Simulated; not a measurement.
# BiCl, r2SCAN: a self-consistent calculation at fixed positions

Program: an electronic-structure code (development build), plane waves with its own PAW datasets. The cell is a known structure type with other elements put in, at an estimated volume. It was generated, and needn't be a real material.

## Input

Lengths are in Å, energies in eV and positions fractional. Keys for the starting density, mixing and convergence are left out.

```yaml
crystal:
  lattice:
    - [3.909675, 0.0, 0.0]
    - [0.0, 3.909675, 0.0]
    - [0.0, 0.0, 3.909675]
  atoms:
    - { symbol: Bi, position: [0.0, 0.0, 0.0] }
    - { symbol: Cl, position: [0.5, 0.5, 0.5] }
kpoints:
  mp_grid: { grid: [5, 5, 5], shift: [0.0, 0.0, 0.0] }
magnetization:
  spin_polarized: false
scf:
  occupations: { method: fermi_dirac }
  lower_state_search: "off"
hamiltonian:
  pseudopotentials: { kind: paw }
  xc: r2scan
basis:
  ecutwfc: 500
```

## Result

- Free energy: -13494.5870 eV per cell, -6747.2935 eV per atom (its zero depends on the PAW datasets)
- Energy extrapolated to zero smearing: -13494.5488 eV per cell
- Valence electrons: 22
- k-points at the start of the run: 10
- Spin: not polarised

Electrons near each atom are the smooth valence density's integral over a sphere (radii in Å: Bi 1.40, Cl 1.28). The spheres may overlap, only waves up to 11 Å⁻¹ are summed, and the values aren't ionic charges.

| Atom | Electrons |
|---|---|
| Bi 1 | 12.51 |
| Cl 2 | 6.12 |

Long-wave Fourier components of the smooth valence density, as its integral over the cell times exp(-iG·r), in electrons:

| h k l | d, Å | Re | Im |
|---|---|---|---|
| 0 0 1 | 3.910 | 5.13 | 0.00 |
| 0 1 0 | 3.910 | 5.13 | 0.00 |
| 1 0 0 | 3.910 | 5.13 | 0.00 |
| 0 1 1 | 2.765 | 10.2 | 0.00 |
| 0 1 -1 | 2.765 | 10.2 | 0.00 |
| 1 0 1 | 2.765 | 10.2 | 0.00 |
| 1 0 -1 | 2.765 | 10.2 | 0.00 |
| 1 1 0 | 2.765 | 10.2 | 0.00 |
| 1 -1 0 | 2.765 | 10.2 | 0.00 |
| 1 1 1 | 2.257 | 3.47 | 0.00 |
| 1 1 -1 | 2.257 | 3.47 | 0.00 |
| 1 -1 1 | 2.257 | 3.47 | 0.00 |
| 1 -1 -1 | 2.257 | 3.47 | 0.00 |
| 0 0 2 | 1.955 | 5.53 | 0.00 |

This state isn't known to be the ground state.
